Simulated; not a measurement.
# V2Co2O7, PBE +U: a self-consistent calculation at fixed positions

Program: an electronic-structure code (development build), plane waves with its own PAW datasets. The cell is a known structure type with other elements put in, at an estimated volume. It was generated, and needn't be a real material.

## Input

Lengths are in Å, energies in eV and positions fractional. Keys for the starting density, mixing and convergence are left out.

```yaml
crystal:
  lattice:
    - [3.33386589, 4.32623637, 0.0]
    - [3.33386589, -4.32623637, 0.0]
    - [1.15880988, 0.0, -4.789931]
  atoms:
    - { symbol: V, position: [0.311, 0.689, 0.5] }
    - { symbol: V, position: [0.689, 0.311, 0.5] }
    - { symbol: Co, position: [0.239, 0.239, 0.097] }
    - { symbol: Co, position: [0.761, 0.761, 0.903] }
    - { symbol: O, position: [0.0, 0.0, 0.0] }
    - { symbol: O, position: [0.41, 0.41, 0.781] }
    - { symbol: O, position: [0.59, 0.59, 0.219] }
    - { symbol: O, position: [0.392, 0.07, 0.286] }
    - { symbol: O, position: [0.93, 0.608, 0.714] }
    - { symbol: O, position: [0.608, 0.93, 0.714] }
    - { symbol: O, position: [0.07, 0.392, 0.286] }
kpoints:
  mp_grid: { grid: [4, 4, 4], shift: [0.0, 0.0, 0.5] }
magnetization:
  spin_polarized: true
scf:
  occupations: { method: fermi_dirac, width: 0.0457 }
hamiltonian:
  pseudopotentials: { kind: paw }
  xc: pbe
  hubbard:
    projectors: atomic
    sites:
      - { species: Co, l: d, u_eff: 5.74 }
      - { species: V, l: d, u_eff: 2.19 }
basis:
  ecutwfc: 420
```

## Result

- Free energy: -20033.1936 eV per cell, -1821.1994 eV per atom (its zero depends on the PAW datasets)
- Energy extrapolated to zero smearing: -20033.1759 eV per cell
- Valence electrons: 102
- k-points at the start of the run: 20
- Spin: collinear
- Total spin moment of the cell: about 6.0 μB

Electrons near each atom are the smooth valence density's integral over a sphere (radii in Å: V 1.40, Co 1.39, O 0.95). The spheres may overlap, only waves up to 11 Å⁻¹ are summed, and the values aren't ionic charges. The spin moments are the program's own, from other spheres that don't overlap.

| Atom | Electrons | Spin moment, μB |
|---|---|---|
| V 1 | 11.89 | 1.67 |
| V 2 | 11.89 | 1.67 |
| Co 3 | 19.05 | 1.37 |
| Co 4 | 19.05 | 1.37 |
| O 5 | 5.64 | -0.30 |
| O 6 | 5.72 | -0.14 |
| O 7 | 5.72 | -0.14 |
| O 8 | 5.70 | -0.18 |
| O 9 | 5.70 | -0.18 |
| O 10 | 5.70 | -0.18 |
| O 11 | 5.70 | -0.18 |

Long-wave Fourier components of the smooth valence density, as the integral over the cell of the density times exp(-iG·r), in electrons:

| h k l | d, Å | Re | Im |
|---|---|---|---|
| 0 1 0 | 5.187 | -8.31 | 0.00 |
| 1 0 0 | 5.187 | -8.31 | 0.00 |
| 0 0 1 | 4.790 | 5.90 | 0.00 |
| 1 -1 0 | 4.326 | 20.7 | 0.00 |
| 0 1 1 | 3.904 | -8.95 | 0.00 |
| 1 0 1 | 3.904 | -8.95 | 0.00 |
| 1 1 0 | 3.240 | -17.7 | 0.00 |
| 0 1 -1 | 3.229 | 30.0 | 0.00 |
| 1 0 -1 | 3.229 | 30.0 | 0.00 |
| 1 -1 1 | 3.211 | 41.4 | 0.00 |
| 1 -1 -1 | 3.211 | 41.4 | 0.00 |
| 1 1 1 | 3.036 | -41.6 | 0.00 |
| 2 -1 0 | 2.635 | 10.5 | 0.00 |
| 1 -2 0 | 2.635 | 10.5 | 0.00 |

This state isn't known to be the ground state.
